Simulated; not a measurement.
# Cu4I4, PBE: a self-consistent calculation at fixed positions

Program: an electronic-structure code (development build), plane waves with its own PAW datasets. The cell is strained, with displaced atoms. It was generated, and needn't be a real material.

## Input

Lengths are in Å, energies in eV and positions fractional. Keys for the starting density, mixing and convergence are left out.

```yaml
crystal:
  lattice:
    - [-6.430348, 3.299558, 2.894146]
    - [3.271221, -3.395633, 5.996461]
    - [3.044871, 3.029061, -0.07011]
  atoms:
    - { symbol: Cu, position: [0.024107, 0.029944, 0.012958] }
    - { symbol: Cu, position: [0.00733, 0.531314, 0.476254] }
    - { symbol: Cu, position: [0.479514, 0.745891, 0.333368] }
    - { symbol: Cu, position: [0.538147, 0.237209, 0.73427] }
    - { symbol: I, position: [0.150697, 0.20785, 0.547362] }
    - { symbol: I, position: [0.157138, 0.67966, 0.104316] }
    - { symbol: I, position: [0.586684, 0.980331, 0.839637] }
    - { symbol: I, position: [0.693175, 0.409463, 0.390504] }
kpoints:
  mp_grid: { grid: [3, 3, 5], shift: [0.0, 0.0, 0.0] }
magnetization:
  spin_polarized: false
scf:
  occupations: { method: fermi_dirac }
  lower_state_search: "off"
hamiltonian:
  pseudopotentials: { kind: paw }
  xc: pbe
basis:
  ecutwfc: 420
```

## Result

- Free energy: -56550.7064 eV per cell, -7068.8383 eV per atom (its zero depends on the PAW datasets)
- Energy extrapolated to zero smearing: -56550.7060 eV per cell
- Valence electrons: 144
- k-points at the start of the run: 23
- Spin: not polarised

Electrons near each atom are the smooth valence density's integral over a sphere (radii in Å: Cu 1.40, I 1.40). The spheres may overlap, only waves up to 11 Å⁻¹ are summed, and the values aren't ionic charges.

| Atom | Electrons |
|---|---|
| Cu 1 | 18.27 |
| Cu 2 | 18.76 |
| Cu 3 | 18.46 |
| Cu 4 | 18.99 |
| I 5 | 15.12 |
| I 6 | 15.25 |
| I 7 | 15.38 |
| I 8 | 15.25 |

Long-wave Fourier components of the smooth valence density, as its integral over the cell times exp(-iG·r), in electrons:

| h k l | d, Å | Re | Im |
|---|---|---|---|
| 0 1 0 | 7.345 | 0.79 | -7.15 |
| 1 0 0 | 7.170 | -0.64 | -4.48 |
| 1 -1 0 | 6.001 | -22.6 | -3.35 |
| 1 1 0 | 4.554 | 1.76 | -3.15 |
| 1 0 -1 | 4.141 | 13.1 | 8.70 |
| 0 0 1 | 4.085 | -14.7 | -3.00 |
| 0 1 -1 | 3.739 | 3.71 | -10.2 |
| 1 -2 0 | 3.697 | 62.8 | 43.8 |
| 1 -1 -1 | 3.687 | -2.81 | 2.56 |
| 0 2 0 | 3.672 | -3.27 | -16.7 |
| 2 -1 0 | 3.630 | 29.6 | -12.4 |
| 2 0 0 | 3.585 | 47.8 | -48.8 |
| 1 1 -1 | 3.532 | 55.2 | 40.4 |
| 0 1 1 | 3.422 | 69.7 | 33.5 |

This state isn't known to be the ground state.
